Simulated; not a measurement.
# O4TbBi2I, r2SCAN: a self-consistent calculation at fixed positions

Program: an electronic-structure code (development build), plane waves with its own PAW datasets. The cell is a slab in vacuum. It was generated, and needn't be a real material.

## Input

Lengths are in Å, energies in eV and positions fractional. Keys for the starting density, mixing and convergence are left out.

```yaml
crystal:
  lattice:
    - [3.770208, 0.0, 0.0]
    - [0.08928, 3.756067, 0.0]
    - [0.0, 0.0, 18.400573]
  atoms:
    - { symbol: O, position: [0.475073, 0.013506, 0.026468] }
    - { symbol: O, position: [0.01407, 0.481635, 0.029489] }
    - { symbol: O, position: [0.518658, 0.988561, 0.175513] }
    - { symbol: O, position: [0.0035, 0.492184, 0.176281] }
    - { symbol: Tb, position: [0.980949, 0.000613, 0.105988], spin: 6.0 }
    - { symbol: Bi, position: [0.496157, 0.514581, 0.471891] }
    - { symbol: Bi, position: [0.481841, 0.507402, 0.23437] }
    - { symbol: I, position: [0.970589, 0.003315, 0.352195] }
kpoints:
  mp_grid: { grid: [5, 5, 1], shift: [0.5, 0.0, 0.0] }
magnetization:
  spin_polarized: true
scf:
  occupations: { method: fermi_dirac }
hamiltonian:
  pseudopotentials: { kind: paw }
  xc: r2scan
basis:
  ecutwfc: 500
```

## Result

- Free energy: -44579.1946 eV per cell, -5572.3993 eV per atom (its zero depends on the PAW datasets)
- Energy extrapolated to zero smearing: -44579.1457 eV per cell
- Valence electrons: 90
- k-points at the start of the run: 13
- Spin: collinear
- Total spin moment of the cell: about 8.0 μB

Electrons near each atom are the smooth valence density's integral over a sphere (radii in Å: O 0.95, Tb 1.40, Bi 1.40, I 1.40). The spheres may overlap, only waves up to 11 Å⁻¹ are summed, and the values aren't ionic charges. The spin moments are the program's own, from other spheres that don't overlap.

| Atom | Electrons | Spin moment, μB |
|---|---|---|
| O 1 | 5.34 | 1.08 |
| O 2 | 5.37 | 1.00 |
| O 3 | 5.83 | 0.04 |
| O 4 | 5.82 | 0.04 |
| Tb 5 | 16.80 | 6.20 |
| Bi 6 | 12.62 | -0.24 |
| Bi 7 | 12.91 | 0.00 |
| I 8 | 15.14 | -0.02 |

Long-wave Fourier components of the smooth valence density, as its integral over the cell times exp(-iG·r), in electrons:

| h k l | d, Å | Re | Im |
|---|---|---|---|
| 0 0 1 | 18.401 | 8.83 | -54.7 |
| 0 0 2 | 9.200 | 3.22 | -13.0 |
| 0 0 3 | 6.133 | -8.61 | -18.0 |
| 0 0 4 | 4.600 | -0.71 | 0.86 |
| 1 0 0 | 3.769 | 6.08 | 1.75 |
| 0 1 0 | 3.756 | 6.20 | 0.13 |
| 1 0 1 | 3.692 | 13.6 | -7.48 |
| 1 0 -1 | 3.692 | 9.90 | 5.61 |
| 0 1 1 | 3.680 | 11.9 | -8.08 |
| 0 1 -1 | 3.680 | 11.4 | 4.84 |
| 0 0 5 | 3.680 | -0.28 | -2.03 |
| 1 0 2 | 3.488 | -0.54 | -4.05 |
| 1 0 -2 | 3.488 | 0.82 | 2.38 |
| 0 1 2 | 3.477 | 0.02 | -3.28 |

This state isn't known to be the ground state. An open f shell has many self-consistent states, and a run often ends in a higher one.
